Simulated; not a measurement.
# Yb2C2N6H6, r2SCAN: a self-consistent calculation at fixed positions

Program: an electronic-structure code (development build), plane waves with its own PAW datasets. The cell is strained, with displaced atoms. It was generated, and needn't be a real material.

## Input

Lengths are in Å, energies in eV and positions fractional. Keys for the starting density, mixing and convergence are left out.

```yaml
crystal:
  lattice:
    - [2.639042, 4.690823, -0.02461]
    - [-2.658642, 4.702134, -0.043859]
    - [0.024413, -0.050134, 6.840587]
  atoms:
    - { symbol: Yb, position: [0.030377, 0.970599, 0.00265] }
    - { symbol: Yb, position: [0.019803, 0.002107, 0.493916] }
    - { symbol: C, position: [0.321606, 0.337559, 0.244369] }
    - { symbol: C, position: [0.659773, 0.653353, 0.746042] }
    - { symbol: "N", position: [0.316656, 0.067489, 0.259196] }
    - { symbol: "N", position: [0.930888, 0.392451, 0.764402] }
    - { symbol: "N", position: [0.598377, 0.333004, 0.240907] }
    - { symbol: "N", position: [0.681024, 0.899964, 0.755694] }
    - { symbol: "N", position: [0.074245, 0.606456, 0.252848] }
    - { symbol: "N", position: [0.405591, 0.692135, 0.754313] }
    - { symbol: H, position: [0.548155, 0.915917, 0.253515] }
    - { symbol: H, position: [0.089097, 0.459567, 0.759274] }
    - { symbol: H, position: [0.563485, 0.505131, 0.247382] }
    - { symbol: H, position: [0.484332, 0.100254, 0.740366] }
    - { symbol: H, position: [0.92334, 0.549536, 0.252032] }
    - { symbol: H, position: [0.43123, 0.456369, 0.749922] }
kpoints:
  mp_grid: { grid: [4, 4, 3], shift: [0.5, 0.0, 0.0] }
magnetization:
  spin_polarized: false
scf:
  occupations: { method: fermi_dirac, width: 0.0821 }
  lower_state_search: standard
hamiltonian:
  pseudopotentials: { kind: paw }
  xc: r2scan
basis:
  ecutwfc: 500
```

## Result

- Free energy: -30525.8168 eV per cell, -1907.8636 eV per atom (its zero depends on the PAW datasets)
- Energy extrapolated to zero smearing: -30525.7894 eV per cell
- Valence electrons: 92
- k-points at the start of the run: 24
- Spin: not polarised

Electrons near each atom are the smooth valence density's integral over a sphere (radii in Å: Yb 1.40, C 1.06, N 1.02, H 0.66). The spheres may overlap, only waves up to 11 Å⁻¹ are summed, and the values aren't ionic charges.

| Atom | Electrons |
|---|---|
| Yb 1 | 22.03 |
| Yb 2 | 22.03 |
| C 3 | 4.62 |
| C 4 | 5.19 |
| N 5 | 5.19 |
| N 6 | 5.24 |
| N 7 | 5.41 |
| N 8 | 5.29 |
| N 9 | 5.40 |
| N 10 | 5.40 |
| H 11 | 0.86 |
| H 12 | 0.86 |
| H 13 | 1.36 |
| H 14 | 0.91 |
| H 15 | 1.00 |
| H 16 | 0.71 |

Long-wave Fourier components of the smooth valence density, as its integral over the cell times exp(-iG·r), in electrons:

| h k l | d, Å | Re | Im |
|---|---|---|---|
| 0 0 1 | 6.840 | 0.69 | -1.18 |
| 1 1 0 | 4.696 | 32.3 | -4.01 |
| 0 1 0 | 4.622 | 31.8 | 4.07 |
| 1 0 0 | 4.606 | 32.1 | -6.33 |
| 1 1 -1 | 3.898 | -9.36 | 4.14 |
| 0 1 -1 | 3.854 | 8.53 | 4.28 |
| 1 1 1 | 3.845 | 10.1 | 0.73 |
| 1 0 -1 | 3.822 | 9.42 | 0.59 |
| 1 0 1 | 3.819 | -9.63 | -2.08 |
| 0 1 1 | 3.806 | -10.2 | 2.40 |
| 0 0 2 | 3.420 | 4.26 | 1.80 |
| 1 1 -2 | 2.784 | 35.5 | -1.19 |
| 0 1 -2 | 2.767 | 36.6 | 1.20 |
| 1 0 -2 | 2.747 | 35.5 | -6.22 |

This state isn't known to be the ground state.
